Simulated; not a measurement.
# Os3Tb3Ga8, PBE: a self-consistent calculation at fixed positions

Program: an electronic-structure code (development build), plane waves with its own PAW datasets. The cell is a crystal's, with a point defect. It was generated, and needn't be a real material.

## Input

Lengths are in Å, energies in eV and positions fractional. Keys for the starting density, mixing and convergence are left out.

```yaml
crystal:
  lattice:
    - [6.5798, 0.087623, 0.174316]
    - [0.087623, 6.615071, 0.023113]
    - [0.174316, 0.023113, 6.535868]
  atoms:
    - { symbol: Os, position: [0.992304, 0.550407, 0.532995] }
    - { symbol: Os, position: [0.507641, 0.997577, 0.538105] }
    - { symbol: Os, position: [0.565816, 0.477128, 0.017589] }
    - { symbol: Tb, position: [0.513088, 0.949769, 0.9812] }
    - { symbol: Tb, position: [0.041301, 0.496279, 0.982652] }
    - { symbol: Tb, position: [0.011507, 0.002233, 0.538713] }
    - { symbol: Ga, position: [0.033368, 0.004904, 0.001914] }
    - { symbol: Ga, position: [0.324469, 0.324908, 0.270221] }
    - { symbol: Ga, position: [0.681413, 0.299666, 0.295058] }
    - { symbol: Ga, position: [0.710193, 0.699234, 0.29251] }
    - { symbol: Ga, position: [0.344243, 0.740915, 0.303762] }
    - { symbol: Ga, position: [0.695339, 0.719767, 0.743074] }
    - { symbol: Ga, position: [0.689113, 0.306907, 0.692568] }
    - { symbol: Ga, position: [0.31449, 0.25369, 0.701674] }
kpoints:
  mp_grid: { grid: [3, 3, 3], shift: [0.0, 0.0, 0.5] }
magnetization:
  spin_polarized: false
scf:
  occupations: { method: fermi_dirac }
  lower_state_search: "off"
hamiltonian:
  pseudopotentials: { kind: paw }
  xc: pbe
basis:
  ecutwfc: 420
```

## Result

- Free energy: -94234.5000 eV per cell, -6731.0357 eV per atom (its zero depends on the PAW datasets)
- Energy extrapolated to zero smearing: -94233.2643 eV per cell
- Valence electrons: 209
- k-points at the start of the run: 14
- Spin: not polarised

Electrons near each atom are the smooth valence density's integral over a sphere (radii in Å: Os 1.40, Tb 1.40, Ga 1.40). The spheres may overlap, only waves up to 11 Å⁻¹ are summed, and the values aren't ionic charges.

| Atom | Electrons |
|---|---|
| Os 1 | 14.63 |
| Os 2 | 14.91 |
| Os 3 | 15.05 |
| Tb 4 | 17.08 |
| Tb 5 | 16.85 |
| Tb 6 | 16.86 |
| Ga 7 | 11.76 |
| Ga 8 | 12.20 |
| Ga 9 | 12.40 |
| Ga 10 | 12.26 |
| Ga 11 | 12.16 |
| Ga 12 | 12.46 |
| Ga 13 | 12.33 |
| Ga 14 | 12.33 |

Long-wave Fourier components of the smooth valence density, as its integral over the cell times exp(-iG·r), in electrons:

| h k l | d, Å | Re | Im |
|---|---|---|---|
| 0 1 0 | 6.613 | -5.57 | -3.19 |
| 1 0 0 | 6.571 | -18.1 | 13.5 |
| 0 0 1 | 6.529 | -4.74 | 0.98 |
| 1 0 1 | 4.759 | -16.4 | 7.95 |
| 1 1 0 | 4.724 | -20.3 | -5.66 |
| 0 1 1 | 4.660 | -4.71 | 14.1 |
| 0 1 -1 | 4.632 | -21.5 | -9.07 |
| 1 -1 0 | 4.601 | 1.84 | -14.3 |
| 1 0 -1 | 4.513 | -0.34 | -12.3 |
| 1 1 1 | 3.906 | -1.30 | -24.9 |
| 1 -1 1 | 3.821 | 8.23 | 10.3 |
| 1 1 -1 | 3.752 | 0.07 | 10.8 |
| 1 -1 -1 | 3.704 | -4.01 | 7.41 |
| 0 2 0 | 3.307 | 15.8 | 13.9 |

This state isn't known to be the ground state.
